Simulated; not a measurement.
# Bi2TeAlSe, PBE0: a self-consistent calculation at fixed positions

Program: an electronic-structure code (development build), plane waves with its own PAW datasets. The cell is a crystal's, with a point defect. It was generated, and needn't be a real material.

## Input

Lengths are in Å, energies in eV and positions fractional. Keys for the starting density, mixing and convergence are left out.

```yaml
crystal:
  lattice:
    - [4.095409, -0.096929, -0.09725]
    - [-2.131647, 3.614902, 0.064558]
    - [-2.302795, 1.280243, 9.366086]
  atoms:
    - { symbol: Bi, position: [0.126844, 0.910177, 0.363582] }
    - { symbol: Bi, position: [0.014759, 0.10036, 0.67184] }
    - { symbol: Te, position: [0.713794, 0.287745, 0.128923] }
    - { symbol: Al, position: [0.26288, 0.706384, 0.847382] }
    - { symbol: Se, position: [0.551242, 0.636249, 0.519221] }
kpoints:
  mp_grid: { grid: [4, 4, 1], shift: [0, 0, 0] }
magnetization:
  spin_polarized: false
scf:
  occupations: { method: fermi_dirac }
hamiltonian:
  pseudopotentials: { kind: paw }
  xc: pbe0
basis:
  ecutwfc: 420
```

## Result

The hybrid ran on the mesh above. Its free energy and density were then corrected to a 5×5×2 mesh, by adding the change that a PBE run showed between the two meshes.

- Free energy: -37782.5653 eV per cell, -7556.5131 eV per atom (its zero depends on the PAW datasets)
- Valence electrons: 65
- k-points at the start of the run: 10
- Spin: not polarised

Electrons near each atom are the smooth valence density's integral over a sphere (radii in Å: Bi 1.40, Te 1.40, Al 1.40, Se 1.40). The spheres may overlap, only waves up to 11 Å⁻¹ are summed, and the values aren't ionic charges.

| Atom | Electrons |
|---|---|
| Bi 1 | 12.84 |
| Bi 2 | 13.17 |
| Te 3 | 13.98 |
| Al 4 | 1.84 |
| Se 5 | 15.46 |

Long-wave Fourier components of the smooth valence density, as its integral over the cell times exp(-iG·r), in electrons:

| h k l | d, Å | Re | Im |
|---|---|---|---|
| 0 0 1 | 9.304 | -18.9 | -5.24 |
| 0 0 2 | 4.652 | 4.02 | -12.7 |
| 1 -1 -1 | 3.611 | -6.82 | -18.8 |
| 0 1 0 | 3.531 | 4.66 | -1.10 |
| 1 -1 0 | 3.466 | 9.79 | -2.67 |
| 0 1 1 | 3.459 | -3.25 | -14.7 |
| 1 0 0 | 3.434 | 1.69 | 5.92 |
| 1 0 -1 | 3.403 | -2.22 | 3.96 |
| 1 -1 -2 | 3.276 | -2.73 | 2.80 |
| 0 1 -1 | 3.164 | -1.44 | -16.6 |
| 0 0 3 | 3.101 | -3.23 | -7.57 |
| 1 0 1 | 3.067 | 4.46 | 9.92 |
| 0 1 2 | 3.014 | -26.9 | 15.4 |
| 1 0 -2 | 3.002 | -30.3 | 0.86 |

This state isn't known to be the ground state.
